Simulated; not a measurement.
# Cu2Ga2Se4, a composed functional: a self-consistent calculation at fixed positions

Program: an electronic-structure code (development build), plane waves with its own PAW datasets. The cell is strained, with displaced atoms. It was generated, and needn't be a real material.

## Input

Lengths are in Å, energies in eV and positions fractional. Keys for the starting density, mixing and convergence are left out.

```yaml
crystal:
  lattice:
    - [0.023718, 5.633147, -0.04594]
    - [5.571747, 0.023718, 0.003553]
    - [2.794246, 2.873504, -5.524083]
  atoms:
    - { symbol: Cu, position: [0.020703, 0.97786, 0.976582] }
    - { symbol: Cu, position: [0.764951, 0.254102, 0.497809] }
    - { symbol: Ga, position: [0.506484, 0.499263, 0.988158] }
    - { symbol: Ga, position: [0.283483, 0.745538, 0.51338] }
    - { symbol: Se, position: [0.375684, 0.407372, 0.719063] }
    - { symbol: Se, position: [0.619462, 0.155028, 0.243467] }
    - { symbol: Se, position: [0.889338, 0.838396, 0.76267] }
    - { symbol: Se, position: [0.137801, 0.613394, 0.234309] }
kpoints:
  mp_grid: { grid: [4, 4, 3], shift: [0.5, 0.0, 0.0] }
magnetization:
  spin_polarized: false
scf:
  occupations: { method: methfessel_paxton, width: 0.0399 }
  lower_state_search: "off"
hamiltonian:
  pseudopotentials: { kind: paw }
  xc: { exchange: r2scan, correlation: pbe }
basis:
  ecutwfc: 500
```

## Result

- Free energy: -42754.5051 eV per cell, -5344.3131 eV per atom (its zero depends on the PAW datasets)
- Energy extrapolated to zero smearing: -42754.5051 eV per cell
- Valence electrons: 128
- k-points at the start of the run: 24
- Spin: not polarised

Electrons near each atom are the smooth valence density's integral over a sphere (radii in Å: Cu 1.40, Ga 1.40, Se 1.40). The spheres may overlap, only waves up to 11 Å⁻¹ are summed, and the values aren't ionic charges.

| Atom | Electrons |
|---|---|
| Cu 1 | 18.55 |
| Cu 2 | 18.51 |
| Ga 3 | 12.28 |
| Ga 4 | 12.45 |
| Se 5 | 15.46 |
| Se 6 | 15.23 |
| Se 7 | 15.32 |
| Se 8 | 15.22 |

Long-wave Fourier components of the smooth valence density, as its integral over the cell times exp(-iG·r), in electrons:

| h k l | d, Å | Re | Im |
|---|---|---|---|
| 0 0 1 | 5.502 | 0.19 | 3.80 |
| 1 0 1 | 5.048 | 10.7 | -2.50 |
| 1 0 0 | 4.981 | 4.91 | 2.49 |
| 0 1 0 | 4.974 | -1.76 | -2.00 |
| 0 1 1 | 4.968 | 0.44 | 11.4 |
| 1 1 1 | 3.978 | 0.14 | 6.46 |
| 1 -1 0 | 3.944 | -0.70 | -3.57 |
| 1 1 2 | 3.240 | 50.7 | -44.4 |
| 1 -1 1 | 3.225 | 45.8 | 38.1 |
| 1 1 0 | 3.208 | 51.1 | 41.3 |
| 1 -1 -1 | 3.187 | 43.6 | -54.3 |
| 1 0 2 | 3.097 | -2.10 | 12.3 |
| 0 1 -1 | 3.066 | 14.4 | 9.69 |
| 0 1 2 | 3.062 | 7.39 | 3.02 |

This state isn't known to be the ground state.
